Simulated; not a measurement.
# Mg2V4O8, PBE +U: a self-consistent calculation at fixed positions

Program: an electronic-structure code (development build), plane waves with its own PAW datasets. The cell matches entry 9009793 of the Crystallography Open Database, at 1.023 times its volume per atom.

## Input

Lengths are in Å, energies in eV and positions fractional. Keys for the starting density, mixing and convergence are left out.

```yaml
crystal:
  lattice:
    - [0.0, 4.22931878, 4.22931878]
    - [4.22931878, 0.0, 4.22931878]
    - [4.22931878, 4.22931878, 0.0]
  atoms:
    - { symbol: Mg, position: [0.0, 0.0, 0.0], spin: 0.0 }
    - { symbol: Mg, position: [0.25, 0.25, 0.25], spin: 0.0 }
    - { symbol: V, position: [0.625, 0.625, 0.625], spin: 2.0 }
    - { symbol: V, position: [0.125, 0.625, 0.625], spin: 2.0 }
    - { symbol: V, position: [0.625, 0.625, 0.125], spin: -2.0 }
    - { symbol: V, position: [0.625, 0.125, 0.625], spin: -2.0 }
    - { symbol: O, position: [0.389, 0.389, 0.389], spin: 0.0 }
    - { symbol: O, position: [0.417, 0.861, 0.861], spin: 0.0 }
    - { symbol: O, position: [0.389, 0.389, 0.833], spin: 0.0 }
    - { symbol: O, position: [0.861, 0.417, 0.861], spin: 0.0 }
    - { symbol: O, position: [0.833, 0.389, 0.389], spin: 0.0 }
    - { symbol: O, position: [0.861, 0.861, 0.861], spin: 0.0 }
    - { symbol: O, position: [0.389, 0.833, 0.389], spin: 0.0 }
    - { symbol: O, position: [0.861, 0.861, 0.417], spin: 0.0 }
kpoints:
  mp_grid: { grid: [4, 4, 4], shift: [0.0, 0.0, 0.0] }
magnetization:
  spin_polarized: true
scf:
  occupations: { method: fermi_dirac }
hamiltonian:
  pseudopotentials: { kind: paw }
  xc: pbe
  hubbard:
    projectors: all-electron-ortho-atomic
    sites:
      - { species: V, l: d, u_eff: 2.68 }
      - { species: O, l: p, u_eff: 4.04 }
total_charge: -2
basis:
  ecutwfc: 420
```

## Result

- Free energy: -20009.6517 eV per cell, -1429.2608 eV per atom (its zero depends on the PAW datasets)
- Energy extrapolated to zero smearing: -20009.6065 eV per cell
- Valence electrons: 122
- k-points at the start of the run: 18
- Spin: collinear
- Total spin moment of the cell: about 0.0 μB

Electrons near each atom are the smooth valence density's integral over a sphere (radii in Å: Mg 1.40, V 1.40, O 0.95). The spheres may overlap, only waves up to 11 Å⁻¹ are summed, and the values aren't ionic charges. The spin moments are the program's own, from other spheres that don't overlap.

| Atom | Electrons | Spin moment, μB |
|---|---|---|
| Mg 1 | 9.57 | 0.00 |
| Mg 2 | 9.57 | 0.00 |
| V 3 | 13.08 | 1.82 |
| V 4 | 13.08 | 1.82 |
| V 5 | 13.08 | -1.82 |
| V 6 | 13.08 | -1.82 |
| O 7 | 5.90 | 0.01 |
| O 8 | 5.90 | 0.01 |
| O 9 | 5.90 | -0.01 |
| O 10 | 5.90 | -0.01 |
| O 11 | 5.90 | 0.01 |
| O 12 | 5.90 | 0.01 |
| O 13 | 5.90 | -0.01 |
| O 14 | 5.90 | -0.01 |

Long-wave Fourier components of the smooth valence density, as its integral over the cell times exp(-iG·r), in electrons:

| h k l | d, Å | Re | Im |
|---|---|---|---|
| 0 0 1 | 4.884 | -10.8 | 10.8 |
| 0 1 0 | 4.884 | -10.8 | 10.8 |
| 1 0 0 | 4.884 | -10.8 | 10.8 |
| 1 1 1 | 4.884 | -10.8 | -10.8 |
| 1 2 1 | 2.991 | 15.2 | 0.00 |
| 2 1 1 | 2.991 | 15.2 | 0.00 |
| 0 1 -1 | 2.991 | 15.2 | 0.00 |
| 1 0 -1 | 2.991 | 15.2 | 0.00 |
| 1 1 2 | 2.991 | 15.2 | 0.00 |
| 1 -1 0 | 2.991 | 15.2 | 0.00 |
| 1 1 -1 | 2.550 | 16.1 | -16.1 |
| 1 2 0 | 2.550 | 16.1 | 16.1 |
| 1 2 2 | 2.550 | 16.0 | -16.0 |
| 2 1 0 | 2.550 | 16.1 | 16.1 |

This state isn't known to be the ground state.
